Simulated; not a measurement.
# Pd4Sn2Mn, r2SCAN: a self-consistent calculation at fixed positions

Program: an electronic-structure code (development build), plane waves with its own PAW datasets. The cell is a crystal's, with a point defect. It was generated, and needn't be a real material.

## Input

Lengths are in Å, energies in eV and positions fractional. Keys for the starting density, mixing and convergence are left out.

```yaml
crystal:
  lattice:
    - [-3.215021, 6.50674, 3.457611]
    - [3.156516, 0.117013, 3.165079]
    - [3.213291, 3.222385, 0.060238]
  atoms:
    - { symbol: Pd, position: [0.257954, 0.756242, 0.544556] }
    - { symbol: Pd, position: [0.76299, 0.263937, 0.468134] }
    - { symbol: Sn, position: [0.386573, 0.102504, 0.750439] }
    - { symbol: Sn, position: [0.887423, 0.610103, 0.71913] }
    - { symbol: Mn, position: [0.612402, 0.883547, 0.239354] }
    - { symbol: Pd, position: [0.003189, 0.983387, 0.981625] }
    - { symbol: Pd, position: [0.495485, 0.519622, 0.967559] }
kpoints:
  mp_grid: { grid: [3, 5, 5], shift: [0.0, 0.0, 0.5] }
magnetization:
  spin_polarized: false
scf:
  occupations: { method: fermi_dirac, width: 0.0801 }
  lower_state_search: "off"
hamiltonian:
  pseudopotentials: { kind: paw }
  xc: r2scan
basis:
  ecutwfc: 500
```

## Result

- Free energy: -43923.6329 eV per cell, -6274.8047 eV per atom (its zero depends on the PAW datasets)
- Energy extrapolated to zero smearing: -43923.5492 eV per cell
- Valence electrons: 115
- k-points at the start of the run: 38
- Spin: not polarised

Electrons near each atom are the smooth valence density's integral over a sphere (radii in Å: Pd 1.40, Sn 1.40, Mn 1.40). The spheres may overlap, only waves up to 11 Å⁻¹ are summed, and the values aren't ionic charges.

| Atom | Electrons |
|---|---|
| Pd 1 | 17.28 |
| Pd 2 | 17.30 |
| Sn 3 | 12.39 |
| Sn 4 | 12.30 |
| Mn 5 | 14.20 |
| Pd 6 | 17.24 |
| Pd 7 | 17.40 |

Long-wave Fourier components of the smooth valence density, as its integral over the cell times exp(-iG·r), in electrons:

| h k l | d, Å | Re | Im |
|---|---|---|---|
| 1 0 0 | 7.604 | -10.1 | 8.20 |
| 0 1 1 | 3.863 | 3.52 | -6.52 |
| 1 0 1 | 3.816 | 12.1 | 5.57 |
| 2 0 0 | 3.802 | 4.98 | 11.4 |
| 0 1 0 | 3.765 | 8.35 | 11.3 |
| 1 1 1 | 3.756 | 2.12 | 1.34 |
| 0 0 1 | 3.664 | -0.60 | 12.4 |
| 1 -1 0 | 3.578 | -5.34 | -6.42 |
| 2 0 1 | 3.204 | 20.1 | -1.48 |
| 1 1 0 | 3.202 | 20.8 | -4.33 |
| 1 -1 -1 | 3.199 | 20.8 | 1.53 |
| 2 1 1 | 3.024 | -1.07 | -8.14 |
| 1 0 -1 | 2.950 | -14.2 | -7.59 |
| 2 -1 0 | 2.883 | -5.20 | -12.0 |

This state isn't known to be the ground state.
